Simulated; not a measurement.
# Sb4Rb4Mn4, r2SCAN: a self-consistent calculation at fixed positions

Program: an electronic-structure code (development build), plane waves with its own PAW datasets. The cell is strained, with displaced atoms. It was generated, and needn't be a real material.

## Input

Lengths are in Å, energies in eV and positions fractional. Keys for the starting density, mixing and convergence are left out.

```yaml
crystal:
  lattice:
    - [9.237856, 0.000106, 0.013992]
    - [5.3e-05, 4.605928, -0.004645]
    - [0.012512, -0.008307, 8.245331]
  atoms:
    - { symbol: Sb, position: [0.983116, 0.547172, 0.190021] }
    - { symbol: Sb, position: [0.442781, 0.531133, 0.169139] }
    - { symbol: Sb, position: [0.241908, 0.003748, 0.859314] }
    - { symbol: Sb, position: [0.755491, 0.054788, 0.787697] }
    - { symbol: Rb, position: [0.985951, 0.437265, 0.643978] }
    - { symbol: Rb, position: [0.467916, 0.505376, 0.593433] }
    - { symbol: Rb, position: [0.200623, 0.039808, 0.358803] }
    - { symbol: Rb, position: [0.770543, 0.993451, 0.366151] }
    - { symbol: Mn, position: [0.002236, 0.990944, 0.981593] }
    - { symbol: Mn, position: [0.493481, 0.029221, 0.006983] }
    - { symbol: Mn, position: [0.235552, 0.51273, 0.012959] }
    - { symbol: Mn, position: [0.775707, 0.548566, 0.019914] }
kpoints:
  mp_grid: { grid: [2, 4, 3], shift: [0.0, 0.5, 0.5] }
magnetization:
  spin_polarized: false
scf:
  occupations: { method: fermi_dirac }
  lower_state_search: "off"
hamiltonian:
  pseudopotentials: { kind: paw }
  xc: r2scan
basis:
  ecutwfc: 500
```

## Result

- Free energy: -54717.0133 eV per cell, -4559.7511 eV per atom (its zero depends on the PAW datasets)
- Energy extrapolated to zero smearing: -54716.6870 eV per cell
- Valence electrons: 156
- k-points at the start of the run: 12
- Spin: not polarised

Electrons near each atom are the smooth valence density's integral over a sphere (radii in Å: Sb 1.40, Rb 1.40, Mn 1.40). The spheres may overlap, only waves up to 11 Å⁻¹ are summed, and the values aren't ionic charges.

| Atom | Electrons |
|---|---|
| Sb 1 | 13.36 |
| Sb 2 | 13.32 |
| Sb 3 | 13.34 |
| Sb 4 | 13.13 |
| Rb 5 | 7.53 |
| Rb 6 | 7.47 |
| Rb 7 | 7.51 |
| Rb 8 | 7.51 |
| Mn 9 | 14.31 |
| Mn 10 | 14.14 |
| Mn 11 | 14.56 |
| Mn 12 | 14.16 |

Long-wave Fourier components of the smooth valence density, as the integral over the cell of the density times exp(-iG·r), in electrons:

| h k l | d, Å | Re | Im |
|---|---|---|---|
| 1 0 0 | 9.238 | 9.32 | -4.91 |
| 0 0 1 | 8.245 | 59.0 | -4.13 |
| 1 0 1 | 6.161 | -2.38 | -6.82 |
| 1 0 -1 | 6.142 | 6.64 | -8.20 |
| 2 0 0 | 4.619 | -1.48 | 13.8 |
| 0 1 0 | 4.606 | 0.68 | 1.29 |
| 0 0 2 | 4.123 | 20.2 | -3.89 |
| 1 1 0 | 4.122 | 0.36 | 5.09 |
| 1 -1 0 | 4.122 | 0.68 | 1.26 |
| 2 0 1 | 4.035 | 3.62 | -13.5 |
| 0 1 -1 | 4.024 | -8.32 | -19.4 |
| 2 0 -1 | 4.024 | -7.43 | 23.1 |
| 0 1 1 | 4.018 | 11.0 | 31.6 |
| 1 0 2 | 3.769 | -0.48 | -0.33 |

This state isn't known to be the ground state. Spin polarisation was switched off, and a magnetic state may lie much lower.
